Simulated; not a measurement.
# S8Y4Sr2Cu2, r2SCAN: a self-consistent calculation at fixed positions

Program: an electronic-structure code (development build), plane waves with its own PAW datasets. The cell is a known structure type with other elements put in, then strained and with its atoms displaced. It was generated, and needn't be a real material.

## Input

Lengths are in Å, energies in eV and positions fractional. Keys for the starting density, mixing and convergence are left out.

```yaml
crystal:
  lattice:
    - [3.920441, 0.001053, -0.003446]
    - [1.958442, -6.626968, -0.001813]
    - [0.011933, -0.000184, -13.577339]
  atoms:
    - { symbol: S, position: [0.283667, 0.446026, 0.402906] }
    - { symbol: S, position: [0.711763, 0.527052, 0.880994] }
    - { symbol: S, position: [0.78159, 0.510339, 0.629247] }
    - { symbol: S, position: [0.279468, 0.468198, 0.097179] }
    - { symbol: "Y", position: [0.383491, 0.25626, 0.953784] }
    - { symbol: "Y", position: [0.604013, 0.751991, 0.44749] }
    - { symbol: "Y", position: [0.603851, 0.731356, 0.066291] }
    - { symbol: "Y", position: [0.315586, 0.271204, 0.564158] }
    - { symbol: S, position: [0.008763, 0.004315, 0.996276] }
    - { symbol: S, position: [0.958933, 0.025501, 0.493215] }
    - { symbol: Sr, position: [0.139493, 0.790998, 0.740846] }
    - { symbol: Sr, position: [0.891396, 0.223864, 0.240771] }
    - { symbol: S, position: [0.407736, 0.141597, 0.734999] }
    - { symbol: S, position: [0.533159, 0.868001, 0.249159] }
    - { symbol: Cu, position: [0.81664, 0.32843, 0.775208] }
    - { symbol: Cu, position: [0.183996, 0.685101, 0.242109] }
kpoints:
  mp_grid: { grid: [5, 3, 2], shift: [0.5, 0.0, 0.5] }
magnetization:
  spin_polarized: false
scf:
  occupations: { method: fermi_dirac, width: 0.1482 }
  lower_state_search: "off"
hamiltonian:
  pseudopotentials: { kind: paw }
  xc: r2scan
basis:
  ecutwfc: 500
```

## Result

- Free energy: -43087.1863 eV per cell, -2692.9491 eV per atom (its zero depends on the PAW datasets)
- Energy extrapolated to zero smearing: -43087.0437 eV per cell
- Valence electrons: 150
- k-points at the start of the run: 15
- Spin: not polarised

Electrons near each atom are the smooth valence density's integral over a sphere (radii in Å: S 1.32, Y 1.40, Sr 1.40, Cu 1.40). The spheres may overlap, only waves up to 11 Å⁻¹ are summed, and the values aren't ionic charges.

| Atom | Electrons |
|---|---|
| S 1 | 5.45 |
| S 2 | 5.77 |
| S 3 | 5.56 |
| S 4 | 5.63 |
| Y 5 | 9.01 |
| Y 6 | 8.80 |
| Y 7 | 8.96 |
| Y 8 | 9.12 |
| S 9 | 5.47 |
| S 10 | 5.46 |
| Sr 11 | 7.97 |
| Sr 12 | 7.97 |
| S 13 | 5.56 |
| S 14 | 5.60 |
| Cu 15 | 19.18 |
| Cu 16 | 18.71 |

Long-wave Fourier components of the smooth valence density, as its integral over the cell times exp(-iG·r), in electrons:

| h k l | d, Å | Re | Im |
|---|---|---|---|
| 0 0 1 | 13.577 | 3.69 | 0.67 |
| 0 0 2 | 6.789 | -19.8 | -1.15 |
| 0 1 0 | 6.628 | -17.8 | -2.22 |
| 0 1 1 | 5.956 | 31.1 | -3.71 |
| 0 1 -1 | 5.956 | -36.2 | 1.33 |
| 0 1 2 | 4.742 | 15.3 | -3.88 |
| 0 1 -2 | 4.742 | 4.57 | -2.53 |
| 0 0 3 | 4.526 | -7.94 | -1.28 |
| 1 0 0 | 3.760 | 2.09 | -3.91 |
| 1 1 0 | 3.759 | 12.6 | -5.46 |
| 0 1 3 | 3.737 | 3.43 | 3.22 |
| 0 1 -3 | 3.737 | 5.51 | 0.86 |
| 1 0 1 | 3.625 | -21.9 | 4.13 |
| 1 1 1 | 3.624 | 22.3 | -3.23 |

This state isn't known to be the ground state.
